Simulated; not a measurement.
# Au7Sn2Cs4, r2SCAN: a self-consistent calculation at fixed positions

Program: an electronic-structure code (development build), plane waves with its own PAW datasets. The cell is a slab in vacuum. It was generated, and needn't be a real material.

## Input

Lengths are in Å, energies in eV and positions fractional. Keys for the starting density, mixing and convergence are left out.

```yaml
crystal:
  lattice:
    - [10.50707, 0.0, 0.0]
    - [2.125464, -6.629569, 0.0]
    - [0.0, 0.0, 22.10243956]
  atoms:
    - { symbol: Au, position: [0.687096, 0.803786, 0.6114927] }
    - { symbol: Au, position: [0.668829, 0.419959, 0.61117505] }
    - { symbol: Au, position: [0.725401, 0.05283, 0.44202837] }
    - { symbol: Au, position: [0.164219, 0.645503, 0.45306222] }
    - { symbol: Au, position: [0.088987, 0.470607, 0.60593372] }
    - { symbol: Au, position: [0.194915, 0.088776, 0.43638728] }
    - { symbol: Au, position: [0.994722, 0.960952, 0.38457293] }
    - { symbol: Sn, position: [0.28299, 0.280228, 0.52197752] }
    - { symbol: Sn, position: [0.55892, 0.18185, 0.53988406] }
    - { symbol: Cs, position: [0.528513, 0.678003, 0.45152038] }
    - { symbol: Cs, position: [0.323814, 0.803929, 0.61542707] }
    - { symbol: Cs, position: [0.919662, 0.530054, 0.48046682] }
    - { symbol: Cs, position: [0.956261, 0.953496, 0.57196265] }
kpoints:
  mp_grid: { grid: [2, 3, 1], shift: [0.5, 0.0, 0.0] }
magnetization:
  spin_polarized: false
scf:
  occupations: { method: fermi_dirac }
  lower_state_search: "off"
hamiltonian:
  pseudopotentials: { kind: paw }
  xc: r2scan
efield:
  axis: 3
  dipole_correction: true
  amplitude: 0.298
basis:
  ecutwfc: 500
```

## Result

- Free energy: -126965.0125 eV per cell, -9766.5394 eV per atom (its zero depends on the PAW datasets)
- Energy extrapolated to zero smearing: -126964.9561 eV per cell
- Valence electrons: 197
- k-points at the start of the run: 3
- Spin: not polarised

Electrons near each atom are the smooth valence density's integral over a sphere (radii in Å: Au 1.40, Sn 1.40, Cs 1.40). The spheres may overlap, only waves up to 11 Å⁻¹ are summed, and the values aren't ionic charges.

| Atom | Electrons |
|---|---|
| Au 1 | 17.75 |
| Au 2 | 17.76 |
| Au 3 | 17.77 |
| Au 4 | 17.78 |
| Au 5 | 17.80 |
| Au 6 | 17.80 |
| Au 7 | 17.73 |
| Sn 8 | 12.25 |
| Sn 9 | 12.20 |
| Cs 10 | 6.67 |
| Cs 11 | 6.67 |
| Cs 12 | 6.72 |
| Cs 13 | 6.69 |

Long-wave Fourier components of the smooth valence density, as its integral over the cell times exp(-iG·r), in electrons:

| h k l | d, Å | Re | Im |
|---|---|---|---|
| 0 0 1 | 22.102 | -169 | 15.0 |
| 0 0 2 | 11.051 | 99.6 | -18.0 |
| 1 0 0 | 10.005 | 18.7 | 1.16 |
| 1 0 1 | 9.115 | -28.9 | -15.4 |
| 1 0 -1 | 9.115 | -0.14 | 20.2 |
| 1 0 2 | 7.417 | 26.6 | 16.2 |
| 1 0 -2 | 7.417 | -18.6 | -38.0 |
| 0 0 3 | 7.367 | -20.1 | 4.86 |
| 0 1 0 | 6.630 | 12.6 | 0.37 |
| 1 1 0 | 6.518 | -2.76 | 24.3 |
| 0 1 1 | 6.350 | -11.8 | -25.8 |
| 0 1 -1 | 6.350 | -10.5 | 31.9 |
| 1 1 1 | 6.252 | 10.2 | -44.0 |
| 1 1 -1 | 6.252 | -0.97 | -4.34 |

This state isn't known to be the ground state.
